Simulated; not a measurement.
# Nb2Cr4, PBE: a self-consistent calculation at fixed positions

Program: an electronic-structure code (development build), plane waves with its own PAW datasets. The cell is strained, with displaced atoms. It was generated, and needn't be a real material.

## Input

Lengths are in Å, energies in eV and positions fractional. Keys for the starting density, mixing and convergence are left out.

```yaml
crystal:
  lattice:
    - [-0.009965, 3.535559, 3.519762]
    - [3.510966, -0.019974, 3.529771]
    - [3.489149, 3.52375, 0.001843]
  atoms:
    - { symbol: Nb, position: [0.014581, 0.043339, 0.979195] }
    - { symbol: Nb, position: [0.326257, 0.182174, 0.278637] }
    - { symbol: Cr, position: [0.681397, 0.636904, 0.540812] }
    - { symbol: Cr, position: [0.193592, 0.559379, 0.619049] }
    - { symbol: Cr, position: [0.611373, 0.626263, 0.141005] }
    - { symbol: Cr, position: [0.660524, 0.061484, 0.625178] }
kpoints:
  mp_grid: { grid: [5, 5, 5], shift: [0.0, 0.5, 0.0] }
magnetization:
  spin_polarized: false
scf:
  occupations: { method: fermi_dirac, width: 0.025 }
  lower_state_search: "off"
hamiltonian:
  pseudopotentials: { kind: paw }
  xc: pbe
basis:
  ecutwfc: 420
```

## Result

- Free energy: -22613.8304 eV per cell, -3768.9717 eV per atom (its zero depends on the PAW datasets)
- Energy extrapolated to zero smearing: -22613.8226 eV per cell
- Valence electrons: 82
- k-points at the start of the run: 63
- Spin: not polarised

Electrons near each atom are the smooth valence density's integral over a sphere (radii in Å: Nb 1.40, Cr 1.40). The spheres may overlap, only waves up to 11 Å⁻¹ are summed, and the values aren't ionic charges.

| Atom | Electrons |
|---|---|
| Nb 1 | 11.39 |
| Nb 2 | 11.47 |
| Cr 3 | 14.00 |
| Cr 4 | 13.88 |
| Cr 5 | 14.00 |
| Cr 6 | 13.90 |

Long-wave Fourier components of the smooth valence density, as its integral over the cell times exp(-iG·r), in electrons:

| h k l | d, Å | Re | Im |
|---|---|---|---|
| 0 1 0 | 4.088 | -2.76 | 5.67 |
| 1 0 0 | 4.072 | -10.5 | 7.49 |
| 1 1 1 | 4.057 | -4.30 | -9.57 |
| 0 0 1 | 4.054 | -12.5 | 1.99 |
| 1 0 1 | 3.539 | 5.36 | 4.88 |
| 1 1 0 | 3.524 | -5.69 | -1.63 |
| 0 1 1 | 3.505 | 6.35 | -1.85 |
| 1 -1 0 | 2.502 | 12.5 | 6.20 |
| 0 1 -1 | 2.500 | 7.94 | -4.69 |
| 2 1 1 | 2.494 | 10.0 | 0.24 |
| 1 2 1 | 2.489 | 10.4 | -3.03 |
| 1 0 -1 | 2.481 | 8.07 | -8.62 |
| 1 1 2 | 2.479 | 11.6 | -4.52 |
| 1 -1 1 | 2.139 | 0.12 | -16.1 |

This state isn't known to be the ground state.
